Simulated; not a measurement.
# Ge2Au2La2, PBE with spin-orbit coupling: a self-consistent calculation at fixed positions

Program: an electronic-structure code (development build), plane waves with its own PAW datasets. The cell is a known structure type with other elements put in, at an estimated volume, with no exact symmetry. It was generated, and needn't be a real material.

## Input

Lengths are in Å, energies in eV and positions fractional. Keys for the starting density, mixing and convergence are left out.

```yaml
crystal:
  lattice:
    - [2.27832275, 3.95103994, -0.05626416]
    - [-2.22803446, 3.92200554, -0.00287111]
    - [-0.09249195, -0.05914232, 7.76557057]
  atoms:
    - { symbol: Ge, position: [0.289381, 0.320851, 0.46291] }
    - { symbol: Ge, position: [0.721499, 0.598529, 0.981598] }
    - { symbol: Au, position: [0.343314, 0.325098, 0.01837] }
    - { symbol: Au, position: [0.734013, 0.629539, 0.509303] }
    - { symbol: La, position: [0.977923, 0.021266, 0.261559] }
    - { symbol: La, position: [0.044868, 0.003182, 0.744208] }
kpoints:
  mp_grid: { grid: [5, 5, 3], shift: [0.0, 0.0, 0.5] }
magnetization:
  noncollinear: true
  spin_orbit: true
scf:
  occupations: { method: fermi_dirac }
hamiltonian:
  pseudopotentials: { kind: paw_fr }
  xc: pbe
basis:
  ecutwfc: 420
```

## Result

- Free energy: -47478.5711 eV per cell, -7913.0952 eV per atom (its zero depends on the PAW datasets)
- Energy extrapolated to zero smearing: -47478.5481 eV per cell
- Valence electrons: 88
- k-points at the start of the run: 38
- Spin: spinor wavefunctions, with every site's spin moment under 0.01 μB

Electrons near each atom are the smooth valence density's integral over a sphere (radii in Å: Ge 1.40, Au 1.40, La 1.40). The spheres may overlap, only waves up to 11 Å⁻¹ are summed, and the values aren't ionic charges.

| Atom | Electrons |
|---|---|
| Ge 1 | 13.34 |
| Ge 2 | 13.09 |
| Au 3 | 17.98 |
| Au 4 | 18.10 |
| La 5 | 8.28 |
| La 6 | 8.22 |

Long-wave Fourier components of the smooth valence density, as the integral over the cell of the density times exp(-iG·r), in electrons:

| h k l | d, Å | Re | Im |
|---|---|---|---|
| 0 0 1 | 7.763 | -0.81 | -2.51 |
| 1 1 0 | 3.936 | -18.1 | -3.06 |
| 1 0 0 | 3.931 | -2.62 | 1.64 |
| 0 1 0 | 3.889 | -18.4 | -6.81 |
| 0 0 2 | 3.882 | 36.7 | 3.10 |
| 1 0 -1 | 3.548 | -2.36 | -4.86 |
| 1 1 -1 | 3.532 | -1.11 | 4.10 |
| 0 1 1 | 3.495 | -6.99 | -5.62 |
| 1 1 1 | 3.490 | 11.2 | 6.78 |
| 1 0 1 | 3.468 | -9.35 | -2.75 |
| 0 1 -1 | 3.459 | 3.85 | -6.01 |
| 1 0 -2 | 2.802 | -18.4 | 2.92 |
| 1 1 -2 | 2.785 | -29.6 | 1.03 |
| 0 1 2 | 2.765 | -28.4 | -4.61 |

This state isn't known to be the ground state.
